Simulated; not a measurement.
# VO2Cl2, a composed functional: a self-consistent calculation at fixed positions

Program: an electronic-structure code (development build), plane waves with its own PAW datasets. The cell is a known structure type with other elements put in, at an estimated volume. It was generated, and needn't be a real material.

## Input

Lengths are in Å, energies in eV and positions fractional. Keys for the starting density, mixing and convergence are left out.

```yaml
crystal:
  lattice:
    - [-3.8031452, 0.0, 0.0]
    - [0.0, -3.98093898, 3.92774464]
    - [0.0, 3.98093898, 3.92774464]
  atoms:
    - { symbol: V, position: [0.0, 0.0, 0.0] }
    - { symbol: O, position: [0.0, 0.75, 0.25] }
    - { symbol: O, position: [0.0, 0.25, 0.75] }
    - { symbol: Cl, position: [0.5, 0.226, 0.226] }
    - { symbol: Cl, position: [0.5, 0.774, 0.774] }
kpoints:
  mp_grid: { grid: [3, 2, 2], shift: [0, 0, 0] }
magnetization:
  spin_polarized: false
scf:
  occupations: { method: gaussian, width: 0.0306 }
hamiltonian:
  pseudopotentials: { kind: paw }
  xc:
    exchange: pbe
    correlation: pbe
    exx: { coeff: 0.22, omega: 0.313 }
basis:
  ecutwfc: 420
```

## Result

The hybrid ran on the mesh above. Its free energy and density were then corrected to a 5×3×3 mesh, by adding the change that a PBE run showed between the two meshes.

- Free energy: -6200.7217 eV per cell, -1240.1443 eV per atom (its zero depends on the PAW datasets)
- Valence electrons: 39
- k-points at the start of the run: 6
- Spin: not polarised

Electrons near each atom are the smooth valence density's integral over a sphere (radii in Å: V 1.40, O 0.95, Cl 1.28). The spheres may overlap, only waves up to 11 Å⁻¹ are summed, and the values aren't ionic charges.

| Atom | Electrons |
|---|---|
| V 1 | 11.82 |
| O 2 | 5.30 |
| O 3 | 5.30 |
| Cl 4 | 6.07 |
| Cl 5 | 6.07 |

Long-wave Fourier components of the smooth valence density, as its integral over the cell times exp(-iG·r), in electrons:

| h k l | d, Å | Re | Im |
|---|---|---|---|
| 0 0 1 | 5.592 | 12.5 | 0.00 |
| 0 1 0 | 5.592 | 12.5 | 0.00 |
| 0 1 -1 | 3.981 | 8.51 | 0.00 |
| 0 1 1 | 3.928 | 10.6 | 0.00 |
| 1 0 0 | 3.803 | 10.1 | 0.00 |
| 1 0 1 | 3.145 | 7.15 | 0.00 |
| 1 0 -1 | 3.145 | 7.15 | 0.00 |
| 1 1 0 | 3.145 | 7.15 | 0.00 |
| 1 -1 0 | 3.145 | 7.15 | 0.00 |
| 0 0 2 | 2.796 | -6.33 | 0.00 |
| 0 2 0 | 2.796 | -6.33 | 0.00 |
| 1 1 -1 | 2.750 | -6.65 | 0.00 |
| 1 -1 1 | 2.750 | -6.65 | 0.00 |
| 1 1 1 | 2.732 | 21.5 | 0.00 |

A later search on this cell and these settings reached a state 20 meV per atom lower, so the state above isn't the ground state.
